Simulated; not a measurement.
# Fe3Lu, a composed functional: a self-consistent calculation at fixed positions

Program: an electronic-structure code (development build), plane waves with its own PAW datasets. The cell is a known structure type with other elements put in, at an estimated volume. It was generated, and needn't be a real material.

## Input

Lengths are in Å, energies in eV and positions fractional. Keys for the starting density, mixing and convergence are left out.

```yaml
crystal:
  lattice:
    - [3.832227, 0.0, 0.0]
    - [0.0, 3.832227, 0.0]
    - [0.0, 0.0, 3.832227]
  atoms:
    - { symbol: Fe, position: [0.0, 0.5, 0.5], spin: 4.0 }
    - { symbol: Fe, position: [0.5, 0.0, 0.5], spin: 4.0 }
    - { symbol: Fe, position: [0.5, 0.5, 0.0], spin: 4.0 }
    - { symbol: Lu, position: [0.0, 0.0, 0.0] }
kpoints:
  mp_grid: { grid: [5, 5, 5], shift: [0, 0, 0] }
magnetization:
  spin_polarized: true
scf:
  occupations: { method: fermi_dirac }
hamiltonian:
  pseudopotentials: { kind: paw }
  xc: { preset: r2scan0, exx: 0.382 }
basis:
  ecutwfc: 500
```

## Result

- Free energy: -28182.9078 eV per cell, -7045.7270 eV per atom (its zero depends on the PAW datasets)
- Energy extrapolated to zero smearing: -28182.9063 eV per cell
- Valence electrons: 73
- k-points at the start of the run: 10
- Spin: collinear
- Total spin moment of the cell: about 7.6 μB

Electrons near each atom are the smooth valence density's integral over a sphere (radii in Å: Fe 1.40, Lu 1.40). The spheres may overlap, only waves up to 11 Å⁻¹ are summed, and the values aren't ionic charges. The spin moments are the program's own, from other spheres that don't overlap.

| Atom | Electrons | Spin moment, μB |
|---|---|---|
| Fe 1 | 15.73 | 3.03 |
| Fe 2 | 15.73 | 3.03 |
| Fe 3 | 15.72 | 3.04 |
| Lu 4 | 23.43 | -0.46 |

Long-wave Fourier components of the smooth valence density, as the integral over the cell of the density times exp(-iG·r), in electrons:

| h k l | d, Å | Re | Im |
|---|---|---|---|
| 0 0 1 | 3.832 | 6.71 | 0.00 |
| 0 1 0 | 3.832 | 6.72 | 0.00 |
| 1 0 0 | 3.832 | 6.72 | 0.00 |
| 0 1 1 | 2.710 | 5.49 | 0.00 |
| 0 1 -1 | 2.710 | 5.38 | 0.00 |
| 1 0 1 | 2.710 | 5.46 | 0.00 |
| 1 0 -1 | 2.710 | 5.40 | 0.00 |
| 1 1 0 | 2.710 | 5.45 | 0.00 |
| 1 -1 0 | 2.710 | 5.40 | 0.00 |
| 1 1 1 | 2.212 | 41.3 | 0.00 |
| 1 1 -1 | 2.212 | 41.4 | 0.00 |
| 1 -1 1 | 2.212 | 41.4 | 0.00 |
| 1 -1 -1 | 2.212 | 41.4 | 0.00 |
| 0 0 2 | 1.916 | 36.1 | 0.00 |

This state isn't known to be the ground state.
